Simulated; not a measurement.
# P2InYb, a composed functional: a self-consistent calculation at fixed positions

Program: an electronic-structure code (development build), plane waves with its own PAW datasets. The cell is a known structure type with other elements put in, then strained and with its atoms displaced. It was generated, and needn't be a real material.

## Input

Lengths are in Å, energies in eV and positions fractional. Keys for the starting density, mixing and convergence are left out.

```yaml
crystal:
  lattice:
    - [-0.002192, 3.356529, 3.423048]
    - [3.362934, 0.035764, 3.385092]
    - [3.410267, 3.365907, -0.011569]
  atoms:
    - { symbol: P, position: [0.254203, 0.290878, 0.19235] }
    - { symbol: P, position: [0.7718, 0.71986, 0.758089] }
    - { symbol: In, position: [0.012372, 0.016938, 0.934465] }
    - { symbol: Yb, position: [0.479606, 0.584622, 0.453183], spin: 1.0 }
kpoints:
  mp_grid: { grid: [5, 5, 5], shift: [0, 0, 0] }
magnetization:
  spin_polarized: true
scf:
  occupations: { method: methfessel_paxton, width: 0.0266 }
hamiltonian:
  pseudopotentials: { kind: paw }
  xc: { preset: r2scan0, exx: 0.103 }
basis:
  ecutwfc: 500
```

## Result

- Free energy: -20934.2712 eV per cell, -5233.5678 eV per atom (its zero depends on the PAW datasets)
- Energy extrapolated to zero smearing: -20934.2712 eV per cell
- Valence electrons: 47
- k-points at the start of the run: 63
- Spin: collinear
- Total spin moment of the cell: about 0.2 μB

Electrons near each atom are the smooth valence density's integral over a sphere (radii in Å: P 1.39, In 1.40, Yb 1.40). The spheres may overlap, only waves up to 11 Å⁻¹ are summed, and the values aren't ionic charges. The spin moments are the program's own, from other spheres that don't overlap.

| Atom | Electrons | Spin moment, μB |
|---|---|---|
| P 1 | 4.50 | -0.09 |
| P 2 | 4.53 | -0.01 |
| In 3 | 11.40 | -0.01 |
| Yb 4 | 22.12 | 0.42 |

Long-wave Fourier components of the smooth valence density, as its integral over the cell times exp(-iG·r), in electrons:

| h k l | d, Å | Re | Im |
|---|---|---|---|
| 0 0 1 | 3.929 | -8.40 | -1.61 |
| 1 0 0 | 3.914 | -9.16 | -3.15 |
| 1 1 1 | 3.912 | -9.95 | 4.11 |
| 0 1 0 | 3.856 | -8.28 | 8.60 |
| 1 1 0 | 3.409 | 19.8 | -7.96 |
| 0 1 1 | 3.387 | 20.4 | -2.25 |
| 1 0 1 | 3.343 | 19.3 | 9.58 |
| 1 0 -1 | 2.421 | 21.0 | -5.62 |
| 2 1 1 | 2.397 | 21.8 | 1.09 |
| 1 1 2 | 2.396 | 20.3 | 6.50 |
| 1 2 1 | 2.385 | 18.9 | -7.64 |
| 0 1 -1 | 2.378 | 16.2 | -13.5 |
| 1 -1 0 | 2.363 | 18.6 | 8.60 |
| 2 1 0 | 2.061 | -6.81 | 2.08 |

This state isn't known to be the ground state.
